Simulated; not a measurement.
# Zn2RhAs2F8, a composed functional: a self-consistent calculation at fixed positions

Program: an electronic-structure code (development build), plane waves with its own PAW datasets. The cell is a known structure type with other elements put in, at an estimated volume. It was generated, and needn't be a real material.

## Input

Lengths are in Å, energies in eV and positions fractional. Keys for the starting density, mixing and convergence are left out.

```yaml
crystal:
  lattice:
    - [5.40811071, 0.0, 0.0]
    - [0.50028761, 7.15438945, 0.0]
    - [-2.15497853, -1.87229035, 4.85400778]
  atoms:
    - { symbol: Zn, position: [0.2332, 0.1855, 0.742] }
    - { symbol: Zn, position: [0.7668, 0.8145, 0.258] }
    - { symbol: Rh, position: [0.5, 0.5, 0.5] }
    - { symbol: As, position: [0.8607, 0.2785, 0.136] }
    - { symbol: As, position: [0.1393, 0.7215, 0.864] }
    - { symbol: F, position: [0.18, 0.342, 0.123] }
    - { symbol: F, position: [0.82, 0.658, 0.877] }
    - { symbol: F, position: [0.892, 0.116, 0.339] }
    - { symbol: F, position: [0.108, 0.884, 0.661] }
    - { symbol: F, position: [0.65, 0.163, 0.755] }
    - { symbol: F, position: [0.35, 0.837, 0.245] }
    - { symbol: F, position: [0.748, 0.527, 0.283] }
    - { symbol: F, position: [0.252, 0.473, 0.717] }
kpoints:
  mp_grid: { grid: [4, 3, 4], shift: [0.0, 0.0, 0.5] }
magnetization:
  spin_polarized: false
scf:
  occupations: { method: fermi_dirac }
  lower_state_search: "off"
hamiltonian:
  pseudopotentials: { kind: paw }
  xc: { exchange: { pbe: 0.33, rpw86: 0.67 }, correlation: pbesol }
basis:
  ecutwfc: 420
```

## Result

- Free energy: -29403.4249 eV per cell, -2261.8019 eV per atom (its zero depends on the PAW datasets)
- Energy extrapolated to zero smearing: -29403.3451 eV per cell
- Valence electrons: 127
- k-points at the start of the run: 24
- Spin: not polarised

Electrons near each atom are the smooth valence density's integral over a sphere (radii in Å: Zn 1.40, Rh 1.40, As 1.40, F 0.96). The spheres may overlap, only waves up to 11 Å⁻¹ are summed, and the values aren't ionic charges.

| Atom | Electrons |
|---|---|
| Zn 1 | 11.09 |
| Zn 2 | 11.09 |
| Rh 3 | 16.12 |
| As 4 | 14.81 |
| As 5 | 14.81 |
| F 6 | 6.76 |
| F 7 | 6.76 |
| F 8 | 6.75 |
| F 9 | 6.75 |
| F 10 | 6.69 |
| F 11 | 6.69 |
| F 12 | 6.76 |
| F 13 | 6.76 |

Long-wave Fourier components of the smooth valence density, as its integral over the cell times exp(-iG·r), in electrons:

| h k l | d, Å | Re | Im |
|---|---|---|---|
| 0 1 0 | 6.675 | -14.9 | 0.00 |
| 1 0 0 | 4.981 | 11.3 | 0.00 |
| 0 0 1 | 4.854 | 1.05 | 0.00 |
| 0 1 -1 | 4.841 | 4.78 | 0.00 |
| 1 0 -1 | 4.429 | -12.2 | 0.00 |
| 1 1 -1 | 4.229 | 9.26 | 0.00 |
| 1 -1 0 | 4.151 | 9.65 | 0.00 |
| 1 1 0 | 3.850 | 13.8 | 0.00 |
| 0 1 1 | 3.388 | 1.67 | 0.00 |
| 0 2 -1 | 3.375 | -52.9 | 0.00 |
| 0 2 0 | 3.337 | -18.2 | 0.00 |
| 1 -1 -1 | 3.316 | -41.0 | 0.00 |
| 1 2 -1 | 3.075 | 11.0 | 0.00 |
| 1 -1 1 | 3.014 | -2.10 | 0.00 |

This state isn't known to be the ground state.
